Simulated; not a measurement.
# Mn2Sn2O8, PBE: a self-consistent calculation at fixed positions

Program: an electronic-structure code (development build), plane waves with its own PAW datasets. The cell is a known structure type with other elements put in, at an estimated volume. It was generated, and needn't be a real material.

## Input

Lengths are in Å, energies in eV and positions fractional. Keys for the starting density, mixing and convergence are left out.

```yaml
crystal:
  lattice:
    - [-3.32464, 3.493198, 3.376158]
    - [3.32464, -3.493198, 3.376158]
    - [3.32464, 3.493198, -3.376158]
  atoms:
    - { symbol: Mn, position: [0.5, 0.5, 0.0] }
    - { symbol: Mn, position: [0.0, 0.5, 0.5] }
    - { symbol: Sn, position: [0.27, 0.02, 0.25] }
    - { symbol: Sn, position: [0.73, 0.98, 0.75] }
    - { symbol: O, position: [0.272, 0.315, 0.543] }
    - { symbol: O, position: [0.272, 0.729, 0.957] }
    - { symbol: O, position: [0.728, 0.271, 0.043] }
    - { symbol: O, position: [0.728, 0.685, 0.457] }
    - { symbol: O, position: [0.181, 0.195, 0.986] }
    - { symbol: O, position: [0.709, 0.195, 0.514] }
    - { symbol: O, position: [0.819, 0.805, 0.014] }
    - { symbol: O, position: [0.291, 0.805, 0.486] }
kpoints:
  mp_grid: { grid: [4, 4, 4], shift: [0.0, 0.0, 0.0] }
magnetization:
  spin_polarized: false
scf:
  occupations: { method: fermi_dirac }
  lower_state_search: "off"
hamiltonian:
  pseudopotentials: { kind: paw }
  xc: pbe
total_charge: -1
basis:
  ecutwfc: 420
```

## Result

- Free energy: -24369.8353 eV per cell, -2030.8196 eV per atom (its zero depends on the PAW datasets)
- Energy extrapolated to zero smearing: -24369.5481 eV per cell
- Valence electrons: 107
- k-points at the start of the run: 18
- Spin: not polarised

Electrons near each atom are the smooth valence density's integral over a sphere (radii in Å: Mn 1.40, Sn 1.40, O 0.95). The spheres may overlap, only waves up to 11 Å⁻¹ are summed, and the values aren't ionic charges.

| Atom | Electrons |
|---|---|
| Mn 1 | 14.19 |
| Mn 2 | 14.19 |
| Sn 3 | 12.66 |
| Sn 4 | 12.66 |
| O 5 | 5.62 |
| O 6 | 5.62 |
| O 7 | 5.62 |
| O 8 | 5.62 |
| O 9 | 5.61 |
| O 10 | 5.61 |
| O 11 | 5.61 |
| O 12 | 5.61 |

Long-wave Fourier components of the smooth valence density, as its integral over the cell times exp(-iG·r), in electrons:

| h k l | d, Å | Re | Im |
|---|---|---|---|
| 0 1 -1 | 4.855 | 3.87 | 0.00 |
| 1 0 0 | 4.855 | -3.87 | 0.00 |
| 0 1 0 | 4.738 | -2.23 | 0.00 |
| 1 0 -1 | 4.738 | -2.23 | 0.00 |
| 1 -1 1 | 3.493 | 3.98 | 0.00 |
| 1 1 -1 | 3.376 | 42.3 | 0.00 |
| 1 -1 -1 | 3.325 | 41.4 | 0.00 |
| 0 1 -2 | 2.812 | -24.6 | 0.00 |
| 1 0 1 | 2.812 | -24.6 | 0.00 |
| 1 -2 1 | 2.812 | -24.6 | 0.00 |
| 2 -1 0 | 2.812 | -24.6 | 0.00 |
| 0 2 -1 | 2.765 | 1.58 | 0.00 |
| 1 1 0 | 2.765 | -1.58 | 0.00 |
| 1 1 -2 | 2.765 | 1.58 | 0.00 |

This state isn't known to be the ground state.
